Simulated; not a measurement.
# Rh6B2Gd2, PBE: a self-consistent calculation at fixed positions

Program: an electronic-structure code (development build), plane waves with its own PAW datasets. The cell is strained, with displaced atoms. It was generated, and needn't be a real material.

## Input

Lengths are in Å, energies in eV and positions fractional. Keys for the starting density, mixing and convergence are left out.

```yaml
crystal:
  lattice:
    - [8.480103, 0.113571, -0.011549]
    - [0.056785, 4.126885, -0.039317]
    - [-0.005774, -0.039317, 4.147659]
  atoms:
    - { symbol: Rh, position: [0.045938, 0.526555, 0.538853] }
    - { symbol: Rh, position: [0.506205, 0.494234, 0.553479] }
    - { symbol: Rh, position: [0.233863, 0.973252, 0.520739] }
    - { symbol: Rh, position: [0.729402, 0.991922, 0.509492] }
    - { symbol: Rh, position: [0.263264, 0.486041, 0.992147] }
    - { symbol: Rh, position: [0.776384, 0.516604, 0.999938] }
    - { symbol: B, position: [0.255033, 0.477047, 0.488312] }
    - { symbol: B, position: [0.756172, 0.503563, 0.464458] }
    - { symbol: Gd, position: [0.006044, 0.047214, 0.985284] }
    - { symbol: Gd, position: [0.510923, 0.04487, 0.971371] }
kpoints:
  mp_grid: { grid: [2, 4, 4], shift: [0.5, 0.0, 0.5] }
magnetization:
  spin_polarized: false
scf:
  occupations: { method: fermi_dirac }
  lower_state_search: "off"
hamiltonian:
  pseudopotentials: { kind: paw }
  xc: pbe
basis:
  ecutwfc: 420
```

## Result

- Free energy: -57383.6976 eV per cell, -5738.3698 eV per atom (its zero depends on the PAW datasets)
- Energy extrapolated to zero smearing: -57382.8031 eV per cell
- Valence electrons: 144
- k-points at the start of the run: 16
- Spin: not polarised

Electrons near each atom are the smooth valence density's integral over a sphere (radii in Å: Rh 1.40, B 1.15, Gd 1.40). The spheres may overlap, only waves up to 11 Å⁻¹ are summed, and the values aren't ionic charges.

| Atom | Electrons |
|---|---|
| Rh 1 | 16.79 |
| Rh 2 | 16.52 |
| Rh 3 | 16.64 |
| Rh 4 | 16.54 |
| Rh 5 | 16.59 |
| Rh 6 | 16.54 |
| B 7 | 3.94 |
| B 8 | 3.34 |
| Gd 9 | 16.08 |
| Gd 10 | 16.12 |

Long-wave Fourier components of the smooth valence density, as its integral over the cell times exp(-iG·r), in electrons:

| h k l | d, Å | Re | Im |
|---|---|---|---|
| 1 0 0 | 8.478 | 0.25 | -3.64 |
| 2 0 0 | 4.239 | -4.76 | -10.5 |
| 0 0 1 | 4.147 | -2.92 | 13.7 |
| 0 1 0 | 4.125 | -4.92 | -2.97 |
| 1 1 0 | 3.750 | -1.29 | 6.40 |
| 1 0 -1 | 3.729 | -0.65 | 5.58 |
| 1 0 1 | 3.722 | 4.09 | 0.98 |
| 1 -1 0 | 3.670 | -0.23 | 0.94 |
| 2 1 0 | 2.997 | 3.70 | -12.9 |
| 2 0 -1 | 2.968 | 2.14 | 7.70 |
| 2 0 1 | 2.961 | 6.94 | 20.6 |
| 0 1 -1 | 2.953 | 0.14 | -7.79 |
| 2 -1 0 | 2.917 | 2.33 | 1.30 |
| 0 1 1 | 2.897 | 0.65 | -10.4 |

This state isn't known to be the ground state.
